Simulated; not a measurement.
# Mg2Si2, PBE: a self-consistent calculation at fixed positions

Program: an electronic-structure code (development build), plane waves with its own PAW datasets. The cell is a crystal's, with a point defect. It was generated, and needn't be a real material.

## Input

Lengths are in Å, energies in eV and positions fractional. Keys for the starting density, mixing and convergence are left out.

```yaml
crystal:
  lattice:
    - [0.026699, 4.586578, -0.008712]
    - [4.623483, 0.026699, 0.009234]
    - [2.31408, 2.317028, -5.440777]
  atoms:
    - { symbol: Mg, position: [0.719839, 0.238475, 0.515919] }
    - { symbol: Mg, position: [0.286651, 0.762348, 0.451664] }
    - { symbol: Si, position: [0.375354, 0.419455, 0.234154] }
    - { symbol: Si, position: [0.603834, 0.596834, 0.825476] }
kpoints:
  mp_grid: { grid: [4, 4, 4], shift: [0.5, 0.5, 0.0] }
magnetization:
  spin_polarized: false
scf:
  occupations: { method: gaussian, width: 0.0955 }
  lower_state_search: "off"
hamiltonian:
  pseudopotentials: { kind: paw }
  xc: pbe
basis:
  ecutwfc: 420
```

## Result

- Free energy: -5117.6077 eV per cell, -1279.4019 eV per atom (its zero depends on the PAW datasets)
- Energy extrapolated to zero smearing: -5117.6041 eV per cell
- Valence electrons: 28
- k-points at the start of the run: 32
- Spin: not polarised

Electrons near each atom are the smooth valence density's integral over a sphere (radii in Å: Mg 1.40, Si 1.40). The spheres may overlap, only waves up to 11 Å⁻¹ are summed, and the values aren't ionic charges.

| Atom | Electrons |
|---|---|
| Mg 1 | 8.86 |
| Mg 2 | 8.93 |
| Si 3 | 3.38 |
| Si 4 | 3.12 |

Long-wave Fourier components of the smooth valence density, as its integral over the cell times exp(-iG·r), in electrons:

| h k l | d, Å | Re | Im |
|---|---|---|---|
| 0 0 1 | 5.441 | -15.3 | -2.06 |
| 0 1 0 | 4.261 | -2.46 | 0.14 |
| 0 1 1 | 4.249 | -1.05 | 1.05 |
| 1 0 1 | 4.232 | -3.42 | 0.50 |
| 1 0 0 | 4.221 | -6.53 | -0.20 |
| 1 1 1 | 3.275 | -11.9 | -1.63 |
| 1 -1 0 | 3.237 | -11.9 | 0.58 |
| 0 1 -1 | 2.859 | -3.15 | 0.35 |
| 1 0 2 | 2.850 | 3.25 | 0.35 |
| 0 1 2 | 2.848 | -3.55 | -1.22 |
| 1 0 -1 | 2.840 | 6.35 | -0.54 |
| 1 1 0 | 2.806 | 13.7 | -0.27 |
| 1 1 2 | 2.806 | 13.8 | 2.29 |
| 1 -1 1 | 2.789 | 14.3 | 1.07 |

This state isn't known to be the ground state.
